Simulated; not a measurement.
# Mg2Fe4O8, PBE: a self-consistent calculation at fixed positions

Program: an electronic-structure code (development build), plane waves with its own PAW datasets. The cell is strained, with displaced atoms. It was generated, and needn't be a real material.

## Input

Lengths are in Å, energies in eV and positions fractional. Keys for the starting density, mixing and convergence are left out.

```yaml
crystal:
  lattice:
    - [-0.023286, 4.181313, 4.171919]
    - [4.186855, -0.014716, 4.163348]
    - [4.184257, 4.170144, -0.012118]
  atoms:
    - { symbol: Mg, position: [0.014669, 0.988067, 0.997471] }
    - { symbol: Mg, position: [0.239042, 0.258808, 0.241353] }
    - { symbol: Fe, position: [0.625164, 0.63994, 0.597627] }
    - { symbol: Fe, position: [0.125724, 0.643146, 0.609112] }
    - { symbol: Fe, position: [0.626446, 0.637746, 0.131867] }
    - { symbol: Fe, position: [0.639935, 0.136653, 0.599219] }
    - { symbol: O, position: [0.392118, 0.36786, 0.395914] }
    - { symbol: O, position: [0.375697, 0.899467, 0.860354] }
    - { symbol: O, position: [0.352934, 0.364851, 0.896562] }
    - { symbol: O, position: [0.886657, 0.360811, 0.898766] }
    - { symbol: O, position: [0.880722, 0.355805, 0.381635] }
    - { symbol: O, position: [0.872004, 0.860159, 0.882278] }
    - { symbol: O, position: [0.399662, 0.859079, 0.379385] }
    - { symbol: O, position: [0.861595, 0.843916, 0.397258] }
kpoints:
  mp_grid: { grid: [4, 4, 4], shift: [0.5, 0.5, 0.5] }
magnetization:
  spin_polarized: false
scf:
  occupations: { method: gaussian, width: 0.0126 }
  lower_state_search: "off"
hamiltonian:
  pseudopotentials: { kind: paw }
  xc: pbe
basis:
  ecutwfc: 420
```

## Result

- Free energy: -26305.6338 eV per cell, -1878.9738 eV per atom (its zero depends on the PAW datasets)
- Energy extrapolated to zero smearing: -26305.6319 eV per cell
- Valence electrons: 132
- k-points at the start of the run: 32
- Spin: not polarised

Electrons near each atom are the smooth valence density's integral over a sphere (radii in Å: Mg 1.40, Fe 1.40, O 0.95). The spheres may overlap, only waves up to 11 Å⁻¹ are summed, and the values aren't ionic charges.

| Atom | Electrons |
|---|---|
| Mg 1 | 10.79 |
| Mg 2 | 11.03 |
| Fe 3 | 16.08 |
| Fe 4 | 15.78 |
| Fe 5 | 15.87 |
| Fe 6 | 16.02 |
| O 7 | 5.65 |
| O 8 | 5.64 |
| O 9 | 5.67 |
| O 10 | 5.60 |
| O 11 | 5.71 |
| O 12 | 5.66 |
| O 13 | 5.70 |
| O 14 | 5.70 |

Long-wave Fourier components of the smooth valence density, as its integral over the cell times exp(-iG·r), in electrons:

| h k l | d, Å | Re | Im |
|---|---|---|---|
| 1 0 0 | 4.848 | -9.81 | 11.6 |
| 0 1 0 | 4.835 | -9.10 | 13.0 |
| 0 0 1 | 4.831 | -15.0 | 6.69 |
| 1 1 1 | 4.813 | -15.1 | -9.89 |
| 0 1 1 | 4.197 | 1.35 | 0.53 |
| 1 0 1 | 4.183 | 5.87 | -1.81 |
| 1 1 0 | 4.174 | -2.01 | -0.70 |
| 1 -1 0 | 2.972 | 14.2 | 1.28 |
| 1 0 -1 | 2.967 | 13.8 | -6.34 |
| 0 1 -1 | 2.956 | 13.9 | -5.66 |
| 1 1 2 | 2.954 | 14.5 | 2.90 |
| 2 1 1 | 2.953 | 13.7 | -1.82 |
| 1 2 1 | 2.952 | 13.5 | -0.33 |
| 1 -1 -1 | 2.536 | 19.5 | 19.4 |

This state isn't known to be the ground state.
